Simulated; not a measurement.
# S4Fe2Li2, PBE: a self-consistent calculation at fixed positions

Program: an electronic-structure code (development build), plane waves with its own PAW datasets. The cell is a known structure type with other elements put in, then strained and with its atoms displaced. It was generated, and needn't be a real material.

## Input

Lengths are in Å, energies in eV and positions fractional. Keys for the starting density, mixing and convergence are left out.

```yaml
crystal:
  lattice:
    - [-0.001147, 5.64531, 0.043739]
    - [5.725099, -0.001147, 0.034554]
    - [2.830177, 2.78183, -5.137702]
  atoms:
    - { symbol: S, position: [0.377812, 0.353814, 0.755747] }
    - { symbol: S, position: [0.638491, 0.100183, 0.26071] }
    - { symbol: S, position: [0.883174, 0.889499, 0.744803] }
    - { symbol: S, position: [0.105344, 0.631179, 0.248246] }
    - { symbol: Fe, position: [0.021464, 0.985426, 0.999016] }
    - { symbol: Fe, position: [0.751591, 0.243224, 0.503822] }
    - { symbol: Li, position: [0.475323, 0.498827, 0.017013] }
    - { symbol: Li, position: [0.237736, 0.741959, 0.499511] }
kpoints:
  mp_grid: { grid: [4, 4, 4], shift: [0.5, 0.0, 0.0] }
magnetization:
  spin_polarized: false
scf:
  occupations: { method: fermi_dirac }
  lower_state_search: "off"
hamiltonian:
  pseudopotentials: { kind: paw }
  xc: pbe
basis:
  ecutwfc: 420
```

## Result

- Free energy: -12981.8498 eV per cell, -1622.7312 eV per atom (its zero depends on the PAW datasets)
- Energy extrapolated to zero smearing: -12981.6972 eV per cell
- Valence electrons: 62
- k-points at the start of the run: 32
- Spin: not polarised

Electrons near each atom are the smooth valence density's integral over a sphere (radii in Å: S 1.32, Fe 1.40, Li 1.40). The spheres may overlap, only waves up to 11 Å⁻¹ are summed, and the values aren't ionic charges.

| Atom | Electrons |
|---|---|
| S 1 | 5.27 |
| S 2 | 5.22 |
| S 3 | 5.27 |
| S 4 | 5.36 |
| Fe 5 | 15.59 |
| Fe 6 | 15.47 |
| Li 7 | 2.77 |
| Li 8 | 2.86 |

Long-wave Fourier components of the smooth valence density, as its integral over the cell times exp(-iG·r), in electrons:

| h k l | d, Å | Re | Im |
|---|---|---|---|
| 0 0 1 | 5.176 | -0.26 | 0.17 |
| 0 1 0 | 5.036 | 13.3 | -10.3 |
| 1 0 0 | 4.989 | 12.5 | 9.88 |
| 0 1 1 | 4.984 | 12.2 | 13.2 |
| 1 0 1 | 4.924 | 11.5 | -14.4 |
| 1 -1 0 | 4.021 | -0.24 | -2.12 |
| 1 1 1 | 4.018 | 0.02 | -0.26 |
| 1 1 0 | 3.205 | 26.8 | 12.0 |
| 1 -1 -1 | 3.179 | 26.4 | -13.9 |
| 1 -1 1 | 3.171 | 27.5 | 7.90 |
| 1 1 2 | 3.144 | 27.0 | -11.7 |
| 0 1 -1 | 2.971 | 7.61 | 10.0 |
| 1 0 -1 | 2.965 | 8.97 | -11.4 |
| 0 1 2 | 2.940 | 8.97 | -7.74 |

This state isn't known to be the ground state.
